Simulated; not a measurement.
# P4Zr4Pd4, r2SCAN: a self-consistent calculation at fixed positions

Program: an electronic-structure code (development build), plane waves with its own PAW datasets. The cell is a known structure type with other elements put in, then strained and with its atoms displaced. It was generated, and needn't be a real material.

## Input

Lengths are in Å, energies in eV and positions fractional. Keys for the starting density, mixing and convergence are left out.

```yaml
crystal:
  lattice:
    - [6.122504, -0.061268, -0.132907]
    - [-0.038565, 3.942833, -0.017544]
    - [-0.153504, -0.032191, 7.529235]
  atoms:
    - { symbol: P, position: [0.255917, 0.285326, 0.094444] }
    - { symbol: P, position: [0.203255, 0.791813, 0.608986] }
    - { symbol: P, position: [0.772193, 0.291036, 0.393464] }
    - { symbol: P, position: [0.740755, 0.792718, 0.868284] }
    - { symbol: Zr, position: [0.543882, 0.242586, 0.693067] }
    - { symbol: Zr, position: [0.982549, 0.803866, 0.199444] }
    - { symbol: Zr, position: [0.052834, 0.306064, 0.829885] }
    - { symbol: Zr, position: [0.486599, 0.755165, 0.294479] }
    - { symbol: Pd, position: [0.712166, 0.228582, 0.086869] }
    - { symbol: Pd, position: [0.832269, 0.7362, 0.571006] }
    - { symbol: Pd, position: [0.174566, 0.293069, 0.418173] }
    - { symbol: Pd, position: [0.341289, 0.78708, 0.944189] }
kpoints:
  mp_grid: { grid: [3, 5, 3], shift: [0.5, 0.5, 0.5] }
magnetization:
  spin_polarized: false
scf:
  occupations: { method: fermi_dirac }
  lower_state_search: "off"
hamiltonian:
  pseudopotentials: { kind: paw }
  xc: r2scan
basis:
  ecutwfc: 500
```

## Result

- Free energy: -47770.3623 eV per cell, -3980.8635 eV per atom (its zero depends on the PAW datasets)
- Energy extrapolated to zero smearing: -47770.2842 eV per cell
- Valence electrons: 140
- k-points at the start of the run: 23
- Spin: not polarised

Electrons near each atom are the smooth valence density's integral over a sphere (radii in Å: P 1.39, Zr 1.40, Pd 1.40). The spheres may overlap, only waves up to 11 Å⁻¹ are summed, and the values aren't ionic charges.

| Atom | Electrons |
|---|---|
| P 1 | 5.32 |
| P 2 | 5.03 |
| P 3 | 5.29 |
| P 4 | 5.12 |
| Zr 5 | 10.16 |
| Zr 6 | 10.28 |
| Zr 7 | 10.37 |
| Zr 8 | 10.16 |
| Pd 9 | 17.79 |
| Pd 10 | 17.98 |
| Pd 11 | 17.75 |
| Pd 12 | 17.82 |

Long-wave Fourier components of the smooth valence density, as its integral over the cell times exp(-iG·r), in electrons:

| h k l | d, Å | Re | Im |
|---|---|---|---|
| 0 0 1 | 7.524 | 1.90 | -4.16 |
| 1 0 0 | 6.118 | 3.91 | 1.63 |
| 1 0 -1 | 4.848 | -12.4 | -0.51 |
| 1 0 1 | 4.652 | -12.4 | -3.23 |
| 0 1 0 | 3.942 | 0.81 | 0.15 |
| 0 0 2 | 3.762 | 12.0 | -1.11 |
| 0 1 -1 | 3.505 | 11.1 | 0.50 |
| 0 1 1 | 3.478 | 4.29 | -2.21 |
| 1 -1 0 | 3.344 | -4.72 | 5.06 |
| 1 1 0 | 3.284 | -4.23 | -0.44 |
| 1 0 -2 | 3.267 | -28.8 | -2.62 |
| 1 0 2 | 3.146 | 32.5 | -2.51 |
| 1 -1 -1 | 3.073 | -35.7 | 6.24 |
| 2 0 0 | 3.059 | -13.9 | 0.71 |

This state isn't known to be the ground state.
